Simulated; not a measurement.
# Zn4Se4, PBE: a self-consistent calculation at fixed positions

Program: an electronic-structure code (development build), plane waves with its own PAW datasets. The cell is a slab in vacuum. It was generated, and needn't be a real material.

## Input

Lengths are in Å, energies in eV and positions fractional. Keys for the starting density, mixing and convergence are left out.

```yaml
crystal:
  lattice:
    - [3.871826, 0.0, 0.0]
    - [0.233748, 5.248066, 0.0]
    - [0.0, 0.0, 23.68147757]
  atoms:
    - { symbol: Zn, position: [0.724726, 0.234327, 0.39315164] }
    - { symbol: Zn, position: [0.235241, 0.700397, 0.46134896] }
    - { symbol: Zn, position: [0.696096, 0.216321, 0.53451229] }
    - { symbol: Zn, position: [0.249507, 0.723836, 0.62335855] }
    - { symbol: Se, position: [0.709845, 0.771347, 0.3754784] }
    - { symbol: Se, position: [0.189986, 0.217017, 0.46159265] }
    - { symbol: Se, position: [0.664298, 0.742123, 0.54542807] }
    - { symbol: Se, position: [0.155175, 0.197937, 0.6245216] }
kpoints:
  mp_grid: { grid: [5, 4, 1], shift: [0.5, 0.5, 0.0] }
magnetization:
  spin_polarized: false
scf:
  occupations: { method: fermi_dirac }
hamiltonian:
  pseudopotentials: { kind: paw }
  xc: pbe
basis:
  ecutwfc: 420
```

## Result

- Free energy: -35153.8879 eV per cell, -4394.2360 eV per atom (its zero depends on the PAW datasets)
- Energy extrapolated to zero smearing: -35153.8537 eV per cell
- Valence electrons: 112
- k-points at the start of the run: 10
- Spin: not polarised

Electrons near each atom are the smooth valence density's integral over a sphere (radii in Å: Zn 1.40, Se 1.40). The spheres may overlap, only waves up to 11 Å⁻¹ are summed, and the values aren't ionic charges.

| Atom | Electrons |
|---|---|
| Zn 1 | 11.08 |
| Zn 2 | 11.05 |
| Zn 3 | 11.11 |
| Zn 4 | 11.00 |
| Se 5 | 14.90 |
| Se 6 | 15.19 |
| Se 7 | 15.08 |
| Se 8 | 14.88 |

Long-wave Fourier components of the smooth valence density, as its integral over the cell times exp(-iG·r), in electrons:

| h k l | d, Å | Re | Im |
|---|---|---|---|
| 0 0 1 | 23.681 | -94.2 | 1.30 |
| 0 0 2 | 11.841 | 50.7 | -0.95 |
| 0 0 3 | 7.894 | -4.83 | -1.20 |
| 0 0 4 | 5.920 | -21.9 | 3.65 |
| 0 1 0 | 5.248 | 6.87 | 0.56 |
| 0 1 1 | 5.124 | -2.14 | 0.91 |
| 0 1 -1 | 5.124 | -8.32 | 0.10 |
| 0 1 2 | 4.798 | -0.68 | -3.48 |
| 0 1 -2 | 4.798 | 3.27 | -2.20 |
| 0 0 5 | 4.736 | 21.9 | -4.39 |
| 0 1 3 | 4.370 | -1.46 | 5.23 |
| 0 1 -3 | 4.370 | 6.60 | 3.83 |
| 0 0 6 | 3.947 | -3.89 | 2.44 |
| 0 1 4 | 3.927 | 7.19 | -4.90 |

This state isn't known to be the ground state.
